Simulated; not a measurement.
# Ag2Si2LaK4, r2SCAN: a self-consistent calculation at fixed positions

Program: an electronic-structure code (development build), plane waves with its own PAW datasets. The cell is a stack of two films. It was generated, and needn't be a real material.

## Input

Lengths are in Å, energies in eV and positions fractional. Keys for the starting density, mixing and convergence are left out.

```yaml
crystal:
  lattice:
    - [4.393394, 0.049008, 0.019462]
    - [-1.876617, -5.124879, -0.005772]
    - [0.078008, -0.00811, 17.864617]
  atoms:
    - { symbol: Ag, position: [0.164572, 0.119547, 0.097271] }
    - { symbol: Ag, position: [0.643645, 0.281771, 0.203488] }
    - { symbol: Si, position: [0.461167, 0.938296, 0.125702] }
    - { symbol: Si, position: [0.330267, 0.530403, 0.174638] }
    - { symbol: La, position: [0.792524, 0.53598, 0.030918] }
    - { symbol: K, position: [0.924084, 0.541136, 0.357075] }
    - { symbol: K, position: [0.396123, 0.101005, 0.524994] }
    - { symbol: K, position: [0.910402, 0.595763, 0.708961] }
    - { symbol: K, position: [0.438355, 0.081725, 0.897962] }
kpoints:
  mp_grid: { grid: [5, 4, 1], shift: [0.0, 0.0, 0.0] }
magnetization:
  spin_polarized: false
scf:
  occupations: { method: fermi_dirac }
  lower_state_search: "off"
hamiltonian:
  pseudopotentials: { kind: paw }
  xc: r2scan
basis:
  ecutwfc: 500
```

## Result

- Free energy: -28917.3936 eV per cell, -3213.0437 eV per atom (its zero depends on the PAW datasets)
- Energy extrapolated to zero smearing: -28917.3026 eV per cell
- Valence electrons: 93
- k-points at the start of the run: 11
- Spin: not polarised

Electrons near each atom are the smooth valence density's integral over a sphere (radii in Å: Ag 1.40, Si 1.40, La 1.40, K 1.40). The spheres may overlap, only waves up to 11 Å⁻¹ are summed, and the values aren't ionic charges.

| Atom | Electrons |
|---|---|
| Ag 1 | 18.56 |
| Ag 2 | 18.34 |
| Si 3 | 4.40 |
| Si 4 | 3.47 |
| La 5 | 8.14 |
| K 6 | 7.81 |
| K 7 | 7.80 |
| K 8 | 7.80 |
| K 9 | 7.83 |

Long-wave Fourier components of the smooth valence density, as its integral over the cell times exp(-iG·r), in electrons:

| h k l | d, Å | Re | Im |
|---|---|---|---|
| 0 0 1 | 17.864 | 26.4 | -28.8 |
| 0 0 2 | 8.932 | -0.98 | -27.7 |
| 0 0 3 | 5.955 | -13.1 | -9.70 |
| 0 1 0 | 5.104 | 0.58 | -25.7 |
| 0 1 1 | 4.909 | -12.3 | -9.53 |
| 0 1 -1 | 4.906 | 27.1 | -14.2 |
| 0 0 4 | 4.466 | -6.85 | 4.26 |
| 0 1 2 | 4.433 | 0.11 | -4.64 |
| 0 1 -2 | 4.429 | 29.1 | 8.55 |
| 1 0 0 | 4.109 | -2.94 | 2.28 |
| 1 0 1 | 4.011 | 2.87 | -0.65 |
| 1 0 -1 | 3.997 | -5.29 | -6.60 |
| 1 -1 0 | 3.958 | -9.27 | -39.3 |
| 0 1 3 | 3.877 | -11.1 | 24.1 |

This state isn't known to be the ground state.
